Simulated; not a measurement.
# K2Au2Sb2, PBE: a self-consistent calculation at fixed positions

Program: an electronic-structure code (development build), plane waves with its own PAW datasets. The cell is a known structure type with other elements put in, at an estimated volume. It was generated, and needn't be a real material.

## Input

Lengths are in Å, energies in eV and positions fractional. Keys for the starting density, mixing and convergence are left out.

```yaml
crystal:
  lattice:
    - [2.363912, 4.094413, 0.0]
    - [-2.363912, 4.094413, 0.0]
    - [0.0, 0.0, 9.27166]
  atoms:
    - { symbol: K, position: [0.0, 0.0, 0.0] }
    - { symbol: K, position: [0.0, 0.0, 0.5] }
    - { symbol: Au, position: [0.3333, 0.3334, 0.25] }
    - { symbol: Au, position: [0.6666, 0.6667, 0.75] }
    - { symbol: Sb, position: [0.3333, 0.3334, 0.75] }
    - { symbol: Sb, position: [0.6666, 0.6667, 0.25] }
kpoints:
  mp_grid: { grid: [5, 5, 2], shift: [0.0, 0.0, 0.5] }
magnetization:
  spin_polarized: false
scf:
  occupations: { method: fermi_dirac, width: 0.0391 }
  lower_state_search: "off"
hamiltonian:
  pseudopotentials: { kind: paw }
  xc: pbe
basis:
  ecutwfc: 420
```

## Result

- Free energy: -42345.3413 eV per cell, -7057.5569 eV per atom (its zero depends on the PAW datasets)
- Energy extrapolated to zero smearing: -42345.3262 eV per cell
- Valence electrons: 86
- k-points at the start of the run: 9
- Spin: not polarised

Electrons near each atom are the smooth valence density's integral over a sphere (radii in Å: K 1.40, Au 1.40, Sb 1.40). The spheres may overlap, only waves up to 11 Å⁻¹ are summed, and the values aren't ionic charges.

| Atom | Electrons |
|---|---|
| K 1 | 7.86 |
| K 2 | 7.86 |
| Au 3 | 17.84 |
| Au 4 | 17.84 |
| Sb 5 | 13.12 |
| Sb 6 | 13.12 |

Long-wave Fourier components of the smooth valence density, as its integral over the cell times exp(-iG·r), in electrons:

| h k l | d, Å | Re | Im |
|---|---|---|---|
| 0 0 2 | 4.636 | -40.5 | 0.00 |
| 0 1 0 | 4.094 | -12.9 | 0.01 |
| 1 0 0 | 4.094 | -12.9 | -0.01 |
| 1 1 0 | 4.094 | -12.9 | 0.00 |
| 0 1 1 | 3.745 | -5.83 | 0.00 |
| 0 1 -1 | 3.745 | 5.83 | 0.00 |
| 1 0 1 | 3.745 | -5.83 | 0.00 |
| 1 0 -1 | 3.745 | 5.83 | 0.00 |
| 1 1 1 | 3.745 | 5.83 | 0.00 |
| 1 1 -1 | 3.745 | -5.83 | 0.00 |
| 0 1 2 | 3.069 | 31.2 | -0.01 |
| 0 1 -2 | 3.069 | 31.2 | -0.01 |
| 1 0 2 | 3.069 | 31.2 | 0.01 |
| 1 0 -2 | 3.069 | 31.2 | 0.01 |

This state isn't known to be the ground state.
